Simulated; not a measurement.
# CH4, a composed functional: a self-consistent calculation at fixed positions

Program: an electronic-structure code (development build), plane waves with its own PAW datasets. The system is an isolated atom, molecule or cluster in a periodic box.

## Input

Lengths are in Å, energies in eV and positions fractional. Keys for the starting density, mixing and convergence are left out.

```yaml
crystal:
  lattice:
    - [11.71845, 0.0, 0.0]
    - [0.0, 11.882828, 0.0]
    - [0.0, 0.0, 11.77332]
  atoms:
    - { symbol: C, position: [0.489451646, 0.499722787, 0.523564542] }
    - { symbol: H, position: [0.447416898, 0.428192865, 0.547658313] }
    - { symbol: H, position: [0.434199247, 0.571807135, 0.512402494] }
    - { symbol: H, position: [0.51362899, 0.471270453, 0.432175632] }
    - { symbol: H, position: [0.565800753, 0.517782637, 0.567824368] }
kpoints:
  mp_grid: { grid: [1, 1, 1], shift: [0.0, 0.0, 0.0] }
magnetization:
  spin_polarized: false
scf:
  occupations: { method: fermi_dirac, width: 0.064 }
  lower_state_search: "off"
hamiltonian:
  pseudopotentials: { kind: paw }
  xc: { exchange: r2scan, correlation: pbe }
basis:
  ecutwfc: 500
```

## Result

- Free energy: -316.9657 eV per cell, -63.3931 eV per atom (its zero depends on the PAW datasets)
- Energy extrapolated to zero smearing: -316.9657 eV per cell
- Valence electrons: 8
- k-points at the start of the run: 1
- Spin: not polarised

Electrons near each atom are the smooth valence density's integral over a sphere (radii in Å: C 1.06, H 0.66). The spheres may overlap, only waves up to 11 Å⁻¹ are summed, and the values aren't ionic charges.

| Atom | Electrons |
|---|---|
| C 1 | 4.66 |
| H 2 | 0.97 |
| H 3 | 0.89 |
| H 4 | 0.80 |
| H 5 | 0.92 |

Long-wave Fourier components of the smooth valence density, as its integral over the cell times exp(-iG·r), in electrons:

| h k l | d, Å | Re | Im |
|---|---|---|---|
| 0 1 0 | 11.883 | -7.56 | -0.07 |
| 0 0 1 | 11.773 | -7.49 | 0.93 |
| 1 0 0 | 11.718 | -7.54 | -0.49 |
| 0 1 1 | 8.363 | 7.06 | -0.83 |
| 0 1 -1 | 8.363 | 7.10 | 0.92 |
| 1 1 0 | 8.344 | 7.13 | 0.50 |
| 1 -1 0 | 8.344 | 7.12 | 0.33 |
| 1 0 1 | 8.306 | 7.10 | -0.37 |
| 1 0 -1 | 8.306 | 7.02 | 1.34 |
| 1 1 1 | 6.808 | -6.70 | 0.28 |
| 1 1 -1 | 6.808 | -6.67 | -1.24 |
| 1 -1 1 | 6.808 | -6.72 | 0.49 |
| 1 -1 -1 | 6.808 | -6.61 | -1.20 |
| 0 2 0 | 5.941 | 6.37 | 0.12 |

This state isn't known to be the ground state.
